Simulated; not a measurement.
# PbCrO3, a composed functional: a self-consistent calculation at fixed positions

Program: an electronic-structure code (development build), plane waves with its own PAW datasets. The cell is a known structure type with other elements put in, at an estimated volume. It was generated, and needn't be a real material.

## Input

Lengths are in Å, energies in eV and positions fractional. Keys for the starting density, mixing and convergence are left out.

```yaml
crystal:
  lattice:
    - [3.91158426, 0.0, 0.0]
    - [0.0, 3.91158426, 0.0]
    - [0.0, 0.0, 4.09254392]
  atoms:
    - { symbol: Pb, position: [0.0, 0.0, 0.0] }
    - { symbol: Cr, position: [0.5, 0.5, 0.5325], spin: 3.0 }
    - { symbol: O, position: [0.5, 0.5, 0.096] }
    - { symbol: O, position: [0.5, 0.0, 0.596] }
    - { symbol: O, position: [0.0, 0.5, 0.596] }
kpoints:
  mp_grid: { grid: [5, 5, 5], shift: [0, 0, 0] }
magnetization:
  spin_polarized: true
scf:
  occupations: { method: fermi_dirac }
hamiltonian:
  pseudopotentials: { kind: paw }
  xc: { preset: r2scan0, exx: 0.271 }
basis:
  ecutwfc: 500
```

## Result

- Free energy: -17003.3364 eV per cell, -3400.6673 eV per atom (its zero depends on the PAW datasets)
- Energy extrapolated to zero smearing: -17003.3364 eV per cell
- Valence electrons: 46
- k-points at the start of the run: 18
- Spin: collinear
- Total spin moment of the cell: about 2.0 μB

Electrons near each atom are the smooth valence density's integral over a sphere (radii in Å: Pb 1.40, Cr 1.40, O 0.95). The spheres may overlap, only waves up to 11 Å⁻¹ are summed, and the values aren't ionic charges. The spin moments are the program's own, from other spheres that don't overlap.

| Atom | Electrons | Spin moment, μB |
|---|---|---|
| Pb 1 | 11.76 | -0.01 |
| Cr 2 | 14.09 | 1.81 |
| O 3 | 5.68 | -0.20 |
| O 4 | 5.73 | -0.01 |
| O 5 | 5.73 | -0.01 |

Long-wave Fourier components of the smooth valence density, as the integral over the cell of the density times exp(-iG·r), in electrons:

| h k l | d, Å | Re | Im |
|---|---|---|---|
| 0 0 1 | 4.093 | -5.35 | 5.08 |
| 0 1 0 | 3.912 | -6.31 | 0.00 |
| 1 0 0 | 3.912 | -6.31 | 0.00 |
| 0 1 1 | 2.828 | 12.0 | 0.69 |
| 0 1 -1 | 2.828 | 12.0 | -0.69 |
| 1 0 1 | 2.828 | 12.0 | 0.69 |
| 1 0 -1 | 2.828 | 12.0 | -0.69 |
| 1 1 0 | 2.766 | 11.1 | 0.00 |
| 1 -1 0 | 2.766 | 11.2 | 0.00 |
| 1 1 1 | 2.292 | 6.95 | -4.70 |
| 1 1 -1 | 2.292 | 6.95 | 4.70 |
| 1 -1 1 | 2.292 | 6.98 | -4.71 |
| 1 -1 -1 | 2.292 | 6.98 | 4.71 |
| 0 0 2 | 2.046 | 14.0 | -11.5 |

This state isn't known to be the ground state. A hybrid can settle in a wrong state on a partly filled d or f shell, so these values are doubtful.
